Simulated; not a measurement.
# O10Sr2CsTa3, PBE: a self-consistent calculation at fixed positions

Program: an electronic-structure code (development build), plane waves with its own PAW datasets. The cell is strained, with displaced atoms. It was generated, and needn't be a real material.

## Input

Lengths are in Å, energies in eV and positions fractional. Keys for the starting density, mixing and convergence are left out.

```yaml
crystal:
  lattice:
    - [3.9076455, -0.05027442, -0.03504628]
    - [-0.05027442, 3.74514555, 0.01039683]
    - [-0.13964493, 0.04142706, 15.27773696]
  atoms:
    - { symbol: O, position: [0.98881534, 0.51529098, 0.25517715] }
    - { symbol: O, position: [0.48139552, 0.01057234, 0.25531809] }
    - { symbol: O, position: [0.97946972, 0.51319699, 0.74414996] }
    - { symbol: O, position: [0.48760669, 0.99839438, 0.74263859] }
    - { symbol: Sr, position: [0.48220633, 0.51386982, 0.13996445] }
    - { symbol: Sr, position: [0.51007927, 0.51110586, 0.8513096] }
    - { symbol: O, position: [0.96559177, 0.97687642, 0.39310011] }
    - { symbol: O, position: [0.98122815, 0.02347925, 0.60587018] }
    - { symbol: Cs, position: [0.47947568, 0.48960359, 0.49989249] }
    - { symbol: Ta, position: [0.9805122, 0.03718522, 0.27983638] }
    - { symbol: Ta, position: [0.00085551, 0.00782573, 0.71682116] }
    - { symbol: O, position: [0.9816297, 0.99234364, 0.12714997] }
    - { symbol: O, position: [0.02016801, 0.97202048, 0.87232129] }
    - { symbol: O, position: [0.99247242, 0.49276991, 0.00347135] }
    - { symbol: O, position: [0.48336418, 0.98449934, 0.99710547] }
    - { symbol: Ta, position: [0.98935512, 0.98640122, 0.99316351] }
kpoints:
  mp_grid: { grid: [5, 5, 2], shift: [0.0, 0.5, 0.0] }
magnetization:
  spin_polarized: false
scf:
  occupations: { method: methfessel_paxton, width: 0.074 }
  lower_state_search: "off"
hamiltonian:
  pseudopotentials: { kind: paw }
  xc: pbe
basis:
  ecutwfc: 420
```

## Result

- Free energy: -48250.1988 eV per cell, -3015.6374 eV per atom (its zero depends on the PAW datasets)
- Energy extrapolated to zero smearing: -48250.1988 eV per cell
- Valence electrons: 128
- k-points at the start of the run: 26
- Spin: not polarised

Electrons near each atom are the smooth valence density's integral over a sphere (radii in Å: O 0.95, Sr 1.40, Cs 1.40, Ta 1.40). The spheres may overlap, only waves up to 11 Å⁻¹ are summed, and the values aren't ionic charges.

| Atom | Electrons |
|---|---|
| O 1 | 5.91 |
| O 2 | 5.82 |
| O 3 | 5.90 |
| O 4 | 5.84 |
| Sr 5 | 8.11 |
| Sr 6 | 8.15 |
| O 7 | 5.79 |
| O 8 | 5.84 |
| Cs 9 | 6.70 |
| Ta 10 | 12.53 |
| Ta 11 | 12.65 |
| O 12 | 5.73 |
| O 13 | 5.83 |
| O 14 | 5.93 |
| O 15 | 5.85 |
| Ta 16 | 12.59 |

Long-wave Fourier components of the smooth valence density, as the integral over the cell of the density times exp(-iG·r), in electrons:

| h k l | d, Å | Re | Im |
|---|---|---|---|
| 0 0 1 | 15.276 | 20.8 | 0.69 |
| 0 0 2 | 7.638 | -15.6 | 0.08 |
| 0 0 3 | 5.092 | 11.3 | 0.41 |
| 1 0 0 | 3.906 | 28.6 | 2.03 |
| 0 0 4 | 3.819 | 24.2 | 0.80 |
| 1 0 -1 | 3.801 | 0.30 | -0.86 |
| 1 0 1 | 3.768 | 2.09 | -1.03 |
| 0 1 0 | 3.744 | 28.0 | 1.11 |
| 0 1 1 | 3.641 | -0.31 | 3.37 |
| 0 1 -1 | 3.632 | 2.19 | 2.51 |
| 1 0 -2 | 3.503 | -5.03 | -0.81 |
| 1 0 2 | 3.453 | -6.00 | -0.63 |
| 0 1 2 | 3.369 | -6.73 | 2.37 |
| 0 1 -2 | 3.355 | -3.68 | 1.04 |

This state isn't known to be the ground state.
